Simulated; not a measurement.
# Au3RbSe2, r2SCAN: a self-consistent calculation at fixed positions

Program: an electronic-structure code (development build), plane waves with its own PAW datasets. The cell matches entry 1510509 of the Crystallography Open Database, at 1.028 times its volume per atom.

## Input

Lengths are in Å, energies in eV and positions fractional. Keys for the starting density, mixing and convergence are left out.

```yaml
crystal:
  lattice:
    - [6.169479, 0.0, 0.0]
    - [-3.08474, 5.342929, 0.0]
    - [0.0, 0.0, 5.273128]
  atoms:
    - { symbol: Au, position: [0.5, 0.0, 0.0] }
    - { symbol: Au, position: [0.0, 0.5, 0.0] }
    - { symbol: Au, position: [0.5, 0.5, 0.0] }
    - { symbol: Rb, position: [0.0, 0.0, 0.5] }
    - { symbol: Se, position: [0.6667, 0.3333, 0.325] }
    - { symbol: Se, position: [0.3333, 0.6667, 0.675] }
kpoints:
  mp_grid: { grid: [4, 4, 4], shift: [0.0, 0.0, 0.5] }
magnetization:
  spin_polarized: false
scf:
  occupations: { method: fermi_dirac }
  lower_state_search: "off"
hamiltonian:
  pseudopotentials: { kind: paw }
  xc: r2scan
basis:
  ecutwfc: 500
```

## Result

- Free energy: -53727.7453 eV per cell, -8954.6242 eV per atom (its zero depends on the PAW datasets)
- Energy extrapolated to zero smearing: -53727.7453 eV per cell
- Valence electrons: 98
- k-points at the start of the run: 20
- Spin: not polarised

Electrons near each atom are the smooth valence density's integral over a sphere (radii in Å: Au 1.40, Rb 1.40, Se 1.40). The spheres may overlap, only waves up to 11 Å⁻¹ are summed, and the values aren't ionic charges.

| Atom | Electrons |
|---|---|
| Au 1 | 17.88 |
| Au 2 | 17.88 |
| Au 3 | 17.88 |
| Rb 4 | 7.44 |
| Se 5 | 15.18 |
| Se 6 | 15.18 |

Long-wave Fourier components of the smooth valence density, as its integral over the cell times exp(-iG·r), in electrons:

| h k l | d, Å | Re | Im |
|---|---|---|---|
| 1 0 0 | 5.343 | -23.5 | 0.00 |
| 0 1 0 | 5.343 | -23.5 | 0.00 |
| 1 -1 0 | 5.343 | -23.5 | 0.00 |
| 0 0 1 | 5.273 | 29.0 | 0.00 |
| 1 0 1 | 3.753 | 5.46 | 0.00 |
| 1 0 -1 | 3.753 | -32.4 | 0.00 |
| 0 1 1 | 3.753 | -32.4 | 0.00 |
| 0 1 -1 | 3.753 | 5.46 | 0.00 |
| 1 -1 1 | 3.753 | -32.4 | 0.00 |
| 1 -1 -1 | 3.753 | 5.46 | 0.00 |
| 1 1 0 | 3.085 | 14.3 | 0.00 |
| 1 -2 0 | 3.085 | 14.3 | 0.00 |
| 2 -1 0 | 3.085 | 14.3 | 0.00 |
| 2 0 0 | 2.671 | 25.0 | 0.00 |

This state isn't known to be the ground state.
